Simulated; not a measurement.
# Mo4S8P, PBE: a self-consistent calculation at fixed positions

Program: an electronic-structure code (development build), plane waves with its own PAW datasets. The cell is a known structure type with other elements put in, then strained and with its atoms displaced. It was generated, and needn't be a real material.

## Input

Lengths are in Å, energies in eV and positions fractional. Keys for the starting density, mixing and convergence are left out.

```yaml
crystal:
  lattice:
    - [0.001306, 4.895171, 4.897445]
    - [4.896845, 0.000751, 4.898]
    - [4.898291, 4.897171, -0.000694]
  atoms:
    - { symbol: Mo, position: [0.394702, 0.403292, 0.39523] }
    - { symbol: Mo, position: [0.808454, 0.392435, 0.398849] }
    - { symbol: Mo, position: [0.397536, 0.39623, 0.808201] }
    - { symbol: Mo, position: [0.407176, 0.790497, 0.391297] }
    - { symbol: S, position: [0.632183, 0.633465, 0.627912] }
    - { symbol: S, position: [0.108891, 0.631543, 0.635529] }
    - { symbol: S, position: [0.627086, 0.644962, 0.092512] }
    - { symbol: S, position: [0.63855, 0.096808, 0.630963] }
    - { symbol: S, position: [0.137924, 0.136761, 0.137303] }
    - { symbol: S, position: [0.594971, 0.127765, 0.145457] }
    - { symbol: S, position: [0.13344, 0.145531, 0.580323] }
    - { symbol: S, position: [0.129942, 0.596164, 0.139604] }
    - { symbol: P, position: [0.004445, 0.998709, 0.995085] }
kpoints:
  mp_grid: { grid: [3, 3, 3], shift: [0.0, 0.0, 0.0] }
magnetization:
  spin_polarized: false
scf:
  occupations: { method: fermi_dirac }
  lower_state_search: "off"
hamiltonian:
  pseudopotentials: { kind: paw }
  xc: pbe
basis:
  ecutwfc: 420
```

## Result

- Free energy: -27804.1356 eV per cell, -2138.7797 eV per atom (its zero depends on the PAW datasets)
- Energy extrapolated to zero smearing: -27804.0826 eV per cell
- Valence electrons: 109
- k-points at the start of the run: 14
- Spin: not polarised

Electrons near each atom are the smooth valence density's integral over a sphere (radii in Å: Mo 1.40, S 1.32, P 1.39). The spheres may overlap, only waves up to 11 Å⁻¹ are summed, and the values aren't ionic charges.

| Atom | Electrons |
|---|---|
| Mo 1 | 12.93 |
| Mo 2 | 12.95 |
| Mo 3 | 12.93 |
| Mo 4 | 13.08 |
| S 5 | 5.60 |
| S 6 | 5.67 |
| S 7 | 5.60 |
| S 8 | 5.55 |
| S 9 | 5.37 |
| S 10 | 5.35 |
| S 11 | 5.36 |
| S 12 | 5.39 |
| P 13 | 4.47 |

Long-wave Fourier components of the smooth valence density, as its integral over the cell times exp(-iG·r), in electrons:

| h k l | d, Å | Re | Im |
|---|---|---|---|
| 0 0 1 | 5.656 | -20.7 | -11.1 |
| 1 1 1 | 5.655 | -21.6 | 9.66 |
| 0 1 0 | 5.654 | -21.4 | -9.59 |
| 1 0 0 | 5.653 | -20.8 | -10.0 |
| 1 1 0 | 4.898 | 11.8 | 0.17 |
| 0 1 1 | 4.897 | 13.0 | 0.70 |
| 1 0 1 | 4.896 | 11.0 | -0.09 |
| 1 1 2 | 3.463 | 5.31 | 0.01 |
| 1 0 -1 | 3.463 | 5.31 | -0.88 |
| 0 1 -1 | 3.463 | 5.80 | 0.36 |
| 1 2 1 | 3.463 | 6.54 | -0.81 |
| 2 1 1 | 3.462 | 5.20 | 0.80 |
| 1 -1 0 | 3.461 | 5.89 | 2.80 |
| 1 1 -1 | 2.954 | 7.84 | 10.1 |

This state isn't known to be the ground state.
